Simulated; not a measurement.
# Sb2Ho6Fe, PBE: a self-consistent calculation at fixed positions

Program: an electronic-structure code (development build), plane waves with its own PAW datasets. The cell is disordered. It was generated, and needn't be a real material.

## Input

Lengths are in Å, energies in eV and positions fractional. Keys for the starting density, mixing and convergence are left out.

```yaml
crystal:
  lattice:
    - [6.966988, 0.361589, -0.869088]
    - [-1.0773, 6.478975, 0.972922]
    - [0.683349, -1.082441, 5.467866]
  atoms:
    - { symbol: Sb, position: [0.275722, 0.196273, 0.325922] }
    - { symbol: Sb, position: [0.718253, 0.598449, 0.848663] }
    - { symbol: Ho, position: [0.699121, 0.254652, 0.319658] }
    - { symbol: Ho, position: [0.069146, 0.445504, 0.662403] }
    - { symbol: Ho, position: [0.845359, 0.742123, 0.3439] }
    - { symbol: Fe, position: [0.383551, 0.454152, 0.004373] }
    - { symbol: Ho, position: [0.210772, 0.929877, 0.882276] }
    - { symbol: Ho, position: [0.776733, 0.043885, 0.806755] }
    - { symbol: Ho, position: [0.384999, 0.78189, 0.376335] }
kpoints:
  mp_grid: { grid: [3, 3, 3], shift: [0.5, 0.0, 0.0] }
magnetization:
  spin_polarized: false
scf:
  occupations: { method: fermi_dirac }
  lower_state_search: "off"
hamiltonian:
  pseudopotentials: { kind: paw }
  xc: pbe
basis:
  ecutwfc: 420
```

## Result

- Free energy: -85351.1876 eV per cell, -9483.4653 eV per atom (its zero depends on the PAW datasets)
- Energy extrapolated to zero smearing: -85349.1967 eV per cell
- Valence electrons: 172
- k-points at the start of the run: 14
- Spin: not polarised

Electrons near each atom are the smooth valence density's integral over a sphere (radii in Å: Sb 1.40, Ho 1.40, Fe 1.40). The spheres may overlap, only waves up to 11 Å⁻¹ are summed, and the values aren't ionic charges.

| Atom | Electrons |
|---|---|
| Sb 1 | 13.26 |
| Sb 2 | 13.26 |
| Ho 3 | 19.02 |
| Ho 4 | 19.08 |
| Ho 5 | 19.04 |
| Fe 6 | 15.40 |
| Ho 7 | 18.98 |
| Ho 8 | 19.06 |
| Ho 9 | 19.01 |

Long-wave Fourier components of the smooth valence density, as its integral over the cell times exp(-iG·r), in electrons:

| h k l | d, Å | Re | Im |
|---|---|---|---|
| 1 0 0 | 6.971 | -0.41 | 3.34 |
| 0 1 0 | 6.570 | -1.04 | 5.97 |
| 0 0 1 | 5.603 | -4.47 | -0.91 |
| 1 -1 0 | 5.124 | -1.86 | -1.59 |
| 1 1 0 | 4.499 | 2.20 | 1.86 |
| 0 1 -1 | 4.411 | 3.69 | -2.13 |
| 1 0 -1 | 4.407 | -8.65 | -30.5 |
| 1 0 1 | 4.329 | -8.59 | 17.5 |
| 0 1 1 | 4.129 | 2.20 | -2.29 |
| 1 -1 1 | 3.856 | 5.06 | -10.9 |
| 1 -1 -1 | 3.710 | 40.6 | -3.39 |
| 1 1 -1 | 3.611 | 20.3 | 7.21 |
| 2 0 0 | 3.485 | -50.5 | 17.8 |
| 1 1 1 | 3.413 | 22.5 | 2.00 |

This state isn't known to be the ground state.
